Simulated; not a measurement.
# YRu2Si2AlAsO4, r2SCAN: a self-consistent calculation at fixed positions

Program: an electronic-structure code (development build), plane waves with its own PAW datasets. The cell is a stack of two films. It was generated, and needn't be a real material.

## Input

Lengths are in Å, energies in eV and positions fractional. Keys for the starting density, mixing and convergence are left out.

```yaml
crystal:
  lattice:
    - [4.613367, 0.075238, 0.040128]
    - [-2.174829, 4.772493, -0.014361]
    - [0.072082, 0.00896, 8.321144]
  atoms:
    - { symbol: "Y", position: [0.09411, 0.610655, 0.241185] }
    - { symbol: Ru, position: [0.780653, 0.007813, 0.126245] }
    - { symbol: Ru, position: [0.394753, 0.197652, 0.364068] }
    - { symbol: Si, position: [0.809674, 0.007997, 0.423791] }
    - { symbol: Si, position: [0.395856, 0.243005, 0.064224] }
    - { symbol: Al, position: [0.224172, 0.517382, 0.836672] }
    - { symbol: As, position: [0.88222, 0.871122, 0.721049] }
    - { symbol: O, position: [0.169908, 0.146564, 0.539201] }
    - { symbol: O, position: [0.148235, 0.086667, 0.911962] }
    - { symbol: O, position: [0.789393, 0.396324, 0.785462] }
    - { symbol: O, position: [0.427953, 0.788915, 0.660308] }
kpoints:
  mp_grid: { grid: [4, 4, 2], shift: [0.0, 0.5, 0.5] }
magnetization:
  spin_polarized: false
scf:
  occupations: { method: fermi_dirac }
  lower_state_search: "off"
hamiltonian:
  pseudopotentials: { kind: paw }
  xc: r2scan
basis:
  ecutwfc: 500
```

## Result

- Free energy: -24592.6386 eV per cell, -2235.6944 eV per atom (its zero depends on the PAW datasets)
- Energy extrapolated to zero smearing: -24592.5446 eV per cell
- Valence electrons: 93
- k-points at the start of the run: 16
- Spin: not polarised

Electrons near each atom are the smooth valence density's integral over a sphere (radii in Å: Y 1.40, Ru 1.40, Si 1.40, Al 1.40, As 1.40, O 0.95). The spheres may overlap, only waves up to 11 Å⁻¹ are summed, and the values aren't ionic charges.

| Atom | Electrons |
|---|---|
| Y 1 | 8.76 |
| Ru 2 | 15.03 |
| Ru 3 | 15.74 |
| Si 4 | 3.75 |
| Si 5 | 4.00 |
| Al 6 | 2.24 |
| As 7 | 13.83 |
| O 8 | 5.88 |
| O 9 | 5.78 |
| O 10 | 5.53 |
| O 11 | 5.58 |

Long-wave Fourier components of the smooth valence density, as its integral over the cell times exp(-iG·r), in electrons:

| h k l | d, Å | Re | Im |
|---|---|---|---|
| 0 0 1 | 8.320 | -2.48 | -3.60 |
| 0 1 0 | 4.807 | 25.5 | -6.44 |
| 1 0 0 | 4.229 | 8.54 | 2.30 |
| 0 1 1 | 4.166 | -11.7 | 2.19 |
| 0 0 2 | 4.160 | -18.3 | -4.34 |
| 0 1 -1 | 4.159 | 13.7 | 2.62 |
| 1 -1 0 | 4.087 | 13.9 | -1.66 |
| 1 0 1 | 3.795 | 0.46 | 19.1 |
| 1 0 -1 | 3.745 | 14.4 | 3.23 |
| 1 -1 1 | 3.690 | -2.73 | 18.7 |
| 1 -1 -1 | 3.647 | -3.98 | 0.02 |
| 0 1 2 | 3.148 | 21.3 | -22.1 |
| 0 1 -2 | 3.143 | -12.0 | -4.73 |
| 1 0 2 | 2.991 | 7.34 | -16.5 |

This state isn't known to be the ground state.
